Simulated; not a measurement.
# CuO2Cr, HSE06: a self-consistent calculation at fixed positions

Program: an electronic-structure code (development build), plane waves with its own PAW datasets. The cell matches entry 8104066 of the Crystallography Open Database, at 1.028 times its volume per atom.

## Input

Lengths are in Å, energies in eV and positions fractional. Keys for the starting density, mixing and convergence are left out.

```yaml
crystal:
  lattice:
    - [1.5006054, 0.86637832, 5.75331324]
    - [-1.5006054, 0.86637832, 5.75331324]
    - [0.0, -1.73274654, 5.75331324]
  atoms:
    - { symbol: Cu, position: [0.0, 0.0, 0.0], spin: 1.0 }
    - { symbol: O, position: [0.10792, 0.10792, 0.10792], spin: 0.0 }
    - { symbol: O, position: [0.89208, 0.89208, 0.89208], spin: 0.0 }
    - { symbol: Cr, position: [0.5, 0.5, 0.5], spin: 3.0 }
kpoints:
  mp_grid: { grid: [4, 4, 4], shift: [0, 0, 0] }
magnetization:
  spin_polarized: true
scf:
  occupations: { method: gaussian, width: 0.0522 }
hamiltonian:
  pseudopotentials: { kind: paw }
  xc: hse06
basis:
  ecutwfc: 420
```

## Result

The hybrid ran on the mesh above. Its free energy and density were then corrected to a 7×7×7 mesh, by adding the change that a PBE run showed between the two meshes.

- Free energy: -11137.0584 eV per cell, -2784.2646 eV per atom (its zero depends on the PAW datasets)
- Valence electrons: 45
- k-points at the start of the run: 13
- Spin: collinear
- Total spin moment of the cell: about 3.0 μB

Electrons near each atom are the smooth valence density's integral over a sphere (radii in Å: Cu 1.40, O 0.95, Cr 1.40). The spheres may overlap, only waves up to 11 Å⁻¹ are summed, and the values aren't ionic charges. The spin moments are the program's own, from other spheres that don't overlap.

| Atom | Electrons | Spin moment, μB |
|---|---|---|
| Cu 1 | 18.88 | 0.00 |
| O 2 | 5.79 | -0.01 |
| O 3 | 5.79 | -0.01 |
| Cr 4 | 13.92 | 2.51 |

Long-wave Fourier components of the smooth valence density, as its integral over the cell times exp(-iG·r), in electrons:

| h k l | d, Å | Re | Im |
|---|---|---|---|
| 1 1 1 | 5.753 | 0.29 | 0.00 |
| 2 2 2 | 2.877 | 18.1 | 0.00 |
| 0 0 1 | 2.570 | 11.4 | 0.00 |
| 0 1 0 | 2.570 | 11.4 | 0.00 |
| 1 0 0 | 2.570 | 11.4 | 0.00 |
| 1 1 0 | 2.489 | 23.0 | 0.00 |
| 0 1 1 | 2.489 | 23.0 | 0.00 |
| 1 0 1 | 2.489 | 23.0 | 0.00 |
| 1 2 1 | 2.226 | 13.5 | 0.00 |
| 2 1 1 | 2.226 | 13.5 | 0.00 |
| 1 1 2 | 2.226 | 13.5 | 0.00 |
| 2 2 1 | 2.076 | -1.25 | 0.00 |
| 1 2 2 | 2.076 | -1.25 | 0.00 |
| 2 1 2 | 2.076 | -1.25 | 0.00 |

This state isn't known to be the ground state. A hybrid can settle in a wrong state on a partly filled d or f shell, so these values are doubtful.
